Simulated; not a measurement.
# LaN, BLYP: a self-consistent calculation at fixed positions

Program: an electronic-structure code (development build), plane waves with its own PAW datasets. The cell is a known structure type with other elements put in, then strained and with its atoms displaced. It was generated, and needn't be a real material.

## Input

Lengths are in Å, energies in eV and positions fractional. Keys for the starting density, mixing and convergence are left out.

```yaml
crystal:
  lattice:
    - [0.01478, 2.536595, 2.626329]
    - [2.556066, 0.014608, 2.626501]
    - [2.547853, 2.528555, 0.02282]
  atoms:
    - { symbol: La, position: [0.054539, 0.982346, 0.973269] }
    - { symbol: "N", position: [0.50066, 0.457043, 0.488279] }
kpoints:
  mp_grid: { grid: [6, 6, 6], shift: [0.0, 0.5, 0.0] }
magnetization:
  spin_polarized: false
scf:
  occupations: { method: gaussian, width: 0.2251 }
  lower_state_search: "off"
hamiltonian:
  pseudopotentials: { kind: paw }
  xc: blyp
basis:
  ecutwfc: 420
```

## Result

- Free energy: -6656.8161 eV per cell, -3328.4080 eV per atom (its zero depends on the PAW datasets)
- Energy extrapolated to zero smearing: -6656.8143 eV per cell
- Valence electrons: 16
- k-points at the start of the run: 108
- Spin: not polarised

Electrons near each atom are the smooth valence density's integral over a sphere (radii in Å: La 1.40, N 1.02). The spheres may overlap, only waves up to 11 Å⁻¹ are summed, and the values aren't ionic charges.

| Atom | Electrons |
|---|---|
| La 1 | 8.42 |
| N 2 | 4.88 |

Long-wave Fourier components of the smooth valence density, as its integral over the cell times exp(-iG·r), in electrons:

| h k l | d, Å | Re | Im |
|---|---|---|---|
| 1 1 1 | 2.977 | 0.68 | -1.46 |
| 0 1 0 | 2.954 | 0.56 | -0.51 |
| 1 0 0 | 2.954 | 0.22 | -1.34 |
| 0 0 1 | 2.942 | 0.40 | 0.41 |
| 1 1 0 | 2.615 | 6.12 | 0.14 |
| 0 1 1 | 2.545 | 5.75 | 1.86 |
| 1 0 1 | 2.525 | 5.91 | -0.28 |
| 1 2 1 | 1.832 | 2.34 | 1.01 |
| 2 1 1 | 1.825 | 2.44 | 0.19 |
| 1 0 -1 | 1.815 | 2.44 | -0.57 |
| 0 1 -1 | 1.808 | 2.49 | 0.26 |
| 1 1 2 | 1.795 | 2.32 | 0.74 |
| 1 -1 0 | 1.790 | 2.29 | -0.80 |
| 2 2 1 | 1.576 | -0.65 | -0.77 |

This state isn't known to be the ground state.
